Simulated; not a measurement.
# B4Pr3DyPd12, revPBE: a self-consistent calculation at fixed positions

Program: an electronic-structure code (development build), plane waves with its own PAW datasets. The cell is a crystal's, with a point defect. It was generated, and needn't be a real material.

## Input

Lengths are in Å, energies in eV and positions fractional. Keys for the starting density, mixing and convergence are left out.

```yaml
crystal:
  lattice:
    - [4.27422, 0.063689, -4.382918]
    - [0.070396, 8.533532, -0.056981]
    - [4.187512, 0.006707, 4.29621]
  atoms:
    - { symbol: B, position: [0.013501, 0.265215, 0.530413] }
    - { symbol: B, position: [0.027484, 0.770298, 0.455187] }
    - { symbol: B, position: [0.527113, 0.257635, 0.019333] }
    - { symbol: B, position: [0.499334, 0.751595, 0.00971] }
    - { symbol: Pr, position: [0.019048, 3.9e-05, 0.978848] }
    - { symbol: Dy, position: [0.985577, 0.505337, 0.000652] }
    - { symbol: Pr, position: [0.505266, 0.973479, 0.499853] }
    - { symbol: Pr, position: [0.503971, 0.50179, 0.479036] }
    - { symbol: Pd, position: [0.249297, 0.256787, 0.742613] }
    - { symbol: Pd, position: [0.245149, 0.747948, 0.759985] }
    - { symbol: Pd, position: [0.743237, 0.254944, 0.238512] }
    - { symbol: Pd, position: [0.731205, 0.758137, 0.266465] }
    - { symbol: Pd, position: [0.98898, 0.000643, 0.498659] }
    - { symbol: Pd, position: [0.018379, 0.50814, 0.505142] }
    - { symbol: Pd, position: [0.506316, 0.000685, 0.0152] }
    - { symbol: Pd, position: [0.502071, 0.485488, 0.99829] }
    - { symbol: Pd, position: [0.279519, 0.259868, 0.223912] }
    - { symbol: Pd, position: [0.255706, 0.747559, 0.245447] }
    - { symbol: Pd, position: [0.750019, 0.253267, 0.731754] }
    - { symbol: Pd, position: [0.737374, 0.747134, 0.760789] }
kpoints:
  mp_grid: { grid: [3, 2, 3], shift: [0.0, 0.5, 0.5] }
magnetization:
  spin_polarized: false
scf:
  occupations: { method: fermi_dirac }
  lower_state_search: "off"
hamiltonian:
  pseudopotentials: { kind: paw }
  xc: revpbe
basis:
  ecutwfc: 420
```

## Result

- Free energy: -115807.9949 eV per cell, -5790.3997 eV per atom (its zero depends on the PAW datasets)
- Energy extrapolated to zero smearing: -115806.8251 eV per cell
- Valence electrons: 287
- k-points at the start of the run: 9
- Spin: not polarised

Electrons near each atom are the smooth valence density's integral over a sphere (radii in Å: B 1.15, Pr 1.40, Dy 1.40, Pd 1.40). The spheres may overlap, only waves up to 11 Å⁻¹ are summed, and the values aren't ionic charges.

| Atom | Electrons |
|---|---|
| B 1 | 3.22 |
| B 2 | 3.28 |
| B 3 | 3.68 |
| B 4 | 3.22 |
| Pr 5 | 10.48 |
| Dy 6 | 17.95 |
| Pr 7 | 10.54 |
| Pr 8 | 10.54 |
| Pd 9 | 17.58 |
| Pd 10 | 17.50 |
| Pd 11 | 17.65 |
| Pd 12 | 17.64 |
| Pd 13 | 17.56 |
| Pd 14 | 17.49 |
| Pd 15 | 17.52 |
| Pd 16 | 17.63 |
| Pd 17 | 17.53 |
| Pd 18 | 17.77 |
| Pd 19 | 17.52 |
| Pd 20 | 17.44 |

Long-wave Fourier components of the smooth valence density, as its integral over the cell times exp(-iG·r), in electrons:

| h k l | d, Å | Re | Im |
|---|---|---|---|
| 0 1 0 | 8.532 | -9.77 | 1.87 |
| 1 0 0 | 6.119 | 0.05 | 0.94 |
| 0 0 1 | 5.997 | 9.29 | -1.54 |
| 1 1 0 | 5.023 | -5.77 | 3.66 |
| 1 -1 0 | 4.924 | -7.82 | 1.06 |
| 0 1 1 | 4.913 | -6.68 | -3.86 |
| 0 1 -1 | 4.901 | -8.68 | -3.05 |
| 1 0 -1 | 4.339 | -26.2 | -10.7 |
| 0 2 0 | 4.266 | -25.7 | 8.22 |
| 1 0 1 | 4.230 | -24.9 | 6.84 |
| 1 1 -1 | 3.888 | -11.5 | -1.38 |
| 1 -1 -1 | 3.847 | -5.50 | -8.99 |
| 1 1 1 | 3.815 | -3.80 | -1.29 |
| 1 -1 1 | 3.765 | -8.54 | -5.90 |

This state isn't known to be the ground state.
